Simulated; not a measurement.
# AgP3Zn4, r2SCAN: a self-consistent calculation at fixed positions

Program: an electronic-structure code (development build), plane waves with its own PAW datasets. The cell is a known structure type with other elements put in, then strained and with its atoms displaced. It was generated, and needn't be a real material.

## Input

Lengths are in Å, energies in eV and positions fractional. Keys for the starting density, mixing and convergence are left out.

```yaml
crystal:
  lattice:
    - [3.930733, -0.05515, -0.036856]
    - [-0.05515, 3.902378, -0.069504]
    - [-0.093218, -0.175791, 9.472286]
  atoms:
    - { symbol: Ag, position: [0.007598, 0.053764, 0.477479] }
    - { symbol: P, position: [0.506246, 0.459973, 0.276972] }
    - { symbol: P, position: [0.506353, 0.51828, 0.749415] }
    - { symbol: P, position: [0.018718, 0.98918, 0.004271] }
    - { symbol: Zn, position: [0.98675, 0.513011, 0.151484] }
    - { symbol: Zn, position: [0.490336, 0.997697, 0.168395] }
    - { symbol: Zn, position: [0.000645, 0.475164, 0.856034] }
    - { symbol: Zn, position: [0.492927, 0.967805, 0.83819] }
kpoints:
  mp_grid: { grid: [5, 5, 2], shift: [0.0, 0.5, 0.0] }
magnetization:
  spin_polarized: false
scf:
  occupations: { method: fermi_dirac }
  lower_state_search: "off"
hamiltonian:
  pseudopotentials: { kind: paw }
  xc: r2scan
basis:
  ecutwfc: 500
```

## Result

- Free energy: -23181.3602 eV per cell, -2897.6700 eV per atom (its zero depends on the PAW datasets)
- Energy extrapolated to zero smearing: -23181.3443 eV per cell
- Valence electrons: 82
- k-points at the start of the run: 26
- Spin: not polarised

Electrons near each atom are the smooth valence density's integral over a sphere (radii in Å: Ag 1.40, P 1.39, Zn 1.40). The spheres may overlap, only waves up to 11 Å⁻¹ are summed, and the values aren't ionic charges.

| Atom | Electrons |
|---|---|
| Ag 1 | 17.69 |
| P 2 | 4.94 |
| P 3 | 5.27 |
| P 4 | 4.95 |
| Zn 5 | 11.69 |
| Zn 6 | 11.81 |
| Zn 7 | 11.81 |
| Zn 8 | 11.96 |

Long-wave Fourier components of the smooth valence density, as its integral over the cell times exp(-iG·r), in electrons:

| h k l | d, Å | Re | Im |
|---|---|---|---|
| 0 0 1 | 9.466 | 11.2 | -3.17 |
| 0 0 2 | 4.733 | -3.51 | 6.02 |
| 1 0 0 | 3.929 | 11.7 | -1.06 |
| 0 1 0 | 3.899 | 10.9 | -3.72 |
| 1 0 -1 | 3.655 | -9.78 | 2.47 |
| 0 1 -1 | 3.653 | -10.6 | 7.71 |
| 1 0 1 | 3.603 | -8.93 | -1.92 |
| 0 1 1 | 3.560 | -13.2 | 3.37 |
| 0 0 3 | 3.155 | -42.4 | -3.60 |
| 0 1 -2 | 3.065 | 12.0 | -7.18 |
| 1 0 -2 | 3.053 | 20.6 | -3.54 |
| 1 0 2 | 2.994 | 21.6 | 2.04 |
| 0 1 2 | 2.957 | 15.0 | -1.71 |
| 1 -1 0 | 2.808 | -15.9 | 3.67 |

This state isn't known to be the ground state.
